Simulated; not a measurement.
# Nb5Ni4P4, PBE: a self-consistent calculation at fixed positions

Program: an electronic-structure code (development build), plane waves with its own PAW datasets. The cell is strained, with displaced atoms. It was generated, and needn't be a real material.

## Input

Lengths are in Å, energies in eV and positions fractional. Keys for the starting density, mixing and convergence are left out.

```yaml
crystal:
  lattice:
    - [-0.012156, 0.006393, 3.496212]
    - [4.875129, -4.880939, 1.721974]
    - [4.924633, 4.918288, -1.756226]
  atoms:
    - { symbol: Nb, position: [0.449612, 0.02106, 0.001242] }
    - { symbol: Nb, position: [0.170735, 0.100708, 0.346263] }
    - { symbol: Nb, position: [0.235326, 0.66859, 0.062884] }
    - { symbol: Nb, position: [0.880953, 0.945296, 0.669614] }
    - { symbol: Nb, position: [0.786711, 0.329058, 0.900476] }
    - { symbol: Ni, position: [0.379668, 0.693342, 0.471458] }
    - { symbol: Ni, position: [0.063644, 0.548034, 0.676526] }
    - { symbol: Ni, position: [0.62518, 0.291715, 0.550274] }
    - { symbol: Ni, position: [0.956038, 0.423029, 0.290224] }
    - { symbol: P, position: [0.158124, 0.181099, 0.667021] }
    - { symbol: P, position: [0.442174, 0.291791, 0.175415] }
    - { symbol: P, position: [0.621473, 0.828033, 0.30477] }
    - { symbol: P, position: [0.51398, 0.695414, 0.826968] }
kpoints:
  mp_grid: { grid: [6, 3, 3], shift: [0.5, 0.5, 0.0] }
magnetization:
  spin_polarized: false
scf:
  occupations: { method: fermi_dirac }
  lower_state_search: "off"
hamiltonian:
  pseudopotentials: { kind: paw }
  xc: pbe
basis:
  ecutwfc: 420
```

## Result

- Free energy: -49146.5376 eV per cell, -3780.5029 eV per atom (its zero depends on the PAW datasets)
- Energy extrapolated to zero smearing: -49146.4177 eV per cell
- Valence electrons: 157
- k-points at the start of the run: 27
- Spin: not polarised

Electrons near each atom are the smooth valence density's integral over a sphere (radii in Å: Nb 1.40, Ni 1.38, P 1.39). The spheres may overlap, only waves up to 11 Å⁻¹ are summed, and the values aren't ionic charges.

| Atom | Electrons |
|---|---|
| Nb 1 | 11.92 |
| Nb 2 | 12.11 |
| Nb 3 | 11.74 |
| Nb 4 | 11.88 |
| Nb 5 | 11.68 |
| Ni 6 | 18.11 |
| Ni 7 | 18.14 |
| Ni 8 | 18.80 |
| Ni 9 | 18.38 |
| P 10 | 6.61 |
| P 11 | 5.86 |
| P 12 | 5.57 |
| P 13 | 5.58 |

Long-wave Fourier components of the smooth valence density, as its integral over the cell times exp(-iG·r), in electrons:

| h k l | d, Å | Re | Im |
|---|---|---|---|
| 0 0 1 | 6.958 | -25.2 | 3.47 |
| 0 1 0 | 6.905 | -20.1 | -8.01 |
| 0 1 -1 | 4.903 | 13.7 | 1.66 |
| 0 1 1 | 4.900 | 6.51 | 1.40 |
| 0 0 2 | 3.479 | 7.18 | -6.08 |
| 0 2 0 | 3.453 | -2.31 | -3.49 |
| 1 0 -1 | 3.300 | 9.82 | -2.86 |
| 1 0 0 | 3.297 | 6.20 | -6.43 |
| 1 1 -1 | 3.289 | 10.1 | -9.91 |
| 1 1 0 | 3.286 | 7.96 | -5.32 |
| 0 1 -2 | 3.108 | 4.38 | 2.29 |
| 0 1 2 | 3.106 | 13.3 | 9.49 |
| 0 2 -1 | 3.094 | 6.85 | -0.97 |
| 0 2 1 | 3.092 | 14.5 | 5.10 |

This state isn't known to be the ground state.
